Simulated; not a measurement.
# YSn3, PBE: a self-consistent calculation at fixed positions

Program: an electronic-structure code (development build), plane waves with its own PAW datasets. The cell is a known structure type with other elements put in, at an estimated volume. It was generated, and needn't be a real material.

## Input

Lengths are in Å, energies in eV and positions fractional. Keys for the starting density, mixing and convergence are left out.

```yaml
crystal:
  lattice:
    - [4.647356, 0.0, 0.0]
    - [0.0, 4.647356, 0.0]
    - [0.0, 0.0, 4.647356]
  atoms:
    - { symbol: "Y", position: [0.0, 0.0, 0.0] }
    - { symbol: Sn, position: [0.0, 0.5, 0.5] }
    - { symbol: Sn, position: [0.5, 0.0, 0.5] }
    - { symbol: Sn, position: [0.5, 0.5, 0.0] }
kpoints:
  mp_grid: { grid: [4, 4, 4], shift: [0.0, 0.0, 0.0] }
magnetization:
  spin_polarized: false
scf:
  occupations: { method: gaussian, width: 0.046 }
  lower_state_search: "off"
hamiltonian:
  pseudopotentials: { kind: paw }
  xc: pbe
basis:
  ecutwfc: 420
```

## Result

- Free energy: -21922.9259 eV per cell, -5480.7315 eV per atom (its zero depends on the PAW datasets)
- Energy extrapolated to zero smearing: -21922.9234 eV per cell
- Valence electrons: 53
- k-points at the start of the run: 10
- Spin: not polarised

Electrons near each atom are the smooth valence density's integral over a sphere (radii in Å: Y 1.40, Sn 1.40). The spheres may overlap, only waves up to 11 Å⁻¹ are summed, and the values aren't ionic charges.

| Atom | Electrons |
|---|---|
| Y 1 | 8.88 |
| Sn 2 | 12.25 |
| Sn 3 | 12.25 |
| Sn 4 | 12.25 |

Long-wave Fourier components of the smooth valence density, as its integral over the cell times exp(-iG·r), in electrons:

| h k l | d, Å | Re | Im |
|---|---|---|---|
| 0 0 1 | 4.647 | -3.16 | 0.00 |
| 0 1 0 | 4.647 | -3.16 | 0.00 |
| 1 0 0 | 4.647 | -3.16 | 0.00 |
| 0 1 1 | 3.286 | -3.08 | 0.00 |
| 0 1 -1 | 3.286 | -3.08 | 0.00 |
| 1 0 1 | 3.286 | -3.08 | 0.00 |
| 1 0 -1 | 3.286 | -3.08 | 0.00 |
| 1 1 0 | 3.286 | -3.08 | 0.00 |
| 1 -1 0 | 3.286 | -3.08 | 0.00 |
| 1 1 1 | 2.683 | 26.5 | 0.00 |
| 1 1 -1 | 2.683 | 26.5 | 0.00 |
| 1 -1 1 | 2.683 | 26.5 | 0.00 |
| 1 -1 -1 | 2.683 | 26.5 | 0.00 |
| 0 0 2 | 2.324 | 22.5 | 0.00 |

This state isn't known to be the ground state.
